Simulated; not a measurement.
# Mn2Ge2Mg2, PBE: a self-consistent calculation at fixed positions

Program: an electronic-structure code (development build), plane waves with its own PAW datasets. The cell is strained, with displaced atoms. It was generated, and needn't be a real material.

## Input

Lengths are in Å, energies in eV and positions fractional. Keys for the starting density, mixing and convergence are left out.

```yaml
crystal:
  lattice:
    - [3.914274, 0.026263, -0.079422]
    - [0.026263, 3.85083, 0.030438]
    - [-0.131076, 0.050234, 6.367121]
  atoms:
    - { symbol: Mn, position: [0.704143, 0.219903, 0.473612] }
    - { symbol: Mn, position: [0.305022, 0.736664, 0.540967] }
    - { symbol: Ge, position: [0.244111, 0.186014, 0.740901] }
    - { symbol: Ge, position: [0.791202, 0.810466, 0.240007] }
    - { symbol: Mg, position: [0.24817, 0.276368, 0.200884] }
    - { symbol: Mg, position: [0.852607, 0.692161, 0.856911] }
kpoints:
  mp_grid: { grid: [5, 5, 3], shift: [0.5, 0.5, 0.5] }
magnetization:
  spin_polarized: false
scf:
  occupations: { method: fermi_dirac }
  lower_state_search: "off"
hamiltonian:
  pseudopotentials: { kind: paw }
  xc: pbe
basis:
  ecutwfc: 420
```

## Result

- Free energy: -20234.0584 eV per cell, -3372.3431 eV per atom (its zero depends on the PAW datasets)
- Energy extrapolated to zero smearing: -20233.9402 eV per cell
- Valence electrons: 78
- k-points at the start of the run: 38
- Spin: not polarised

Electrons near each atom are the smooth valence density's integral over a sphere (radii in Å: Mn 1.40, Ge 1.40, Mg 1.40). The spheres may overlap, only waves up to 11 Å⁻¹ are summed, and the values aren't ionic charges.

| Atom | Electrons |
|---|---|
| Mn 1 | 14.84 |
| Mn 2 | 14.82 |
| Ge 3 | 13.38 |
| Ge 4 | 13.30 |
| Mg 5 | 9.20 |
| Mg 6 | 9.19 |

Long-wave Fourier components of the smooth valence density, as its integral over the cell times exp(-iG·r), in electrons:

| h k l | d, Å | Re | Im |
|---|---|---|---|
| 0 0 1 | 6.362 | -18.4 | -0.31 |
| 1 0 0 | 3.912 | 0.64 | -1.73 |
| 0 1 0 | 3.850 | 5.57 | -0.13 |
| 1 0 -1 | 3.395 | -3.21 | 1.53 |
| 0 1 1 | 3.318 | -1.35 | 2.04 |
| 1 0 1 | 3.273 | 22.5 | 3.01 |
| 0 1 -1 | 3.271 | -4.95 | 4.56 |
| 0 0 2 | 3.181 | -7.96 | -1.30 |
| 1 1 0 | 2.763 | -10.8 | 6.55 |
| 1 -1 0 | 2.725 | 9.29 | -3.62 |
| 1 1 -1 | 2.551 | -32.6 | -1.21 |
| 1 -1 -1 | 2.542 | 13.0 | -1.13 |
| 1 0 -2 | 2.519 | 7.16 | 1.15 |
| 1 1 1 | 2.519 | -12.8 | 1.34 |

This state isn't known to be the ground state.
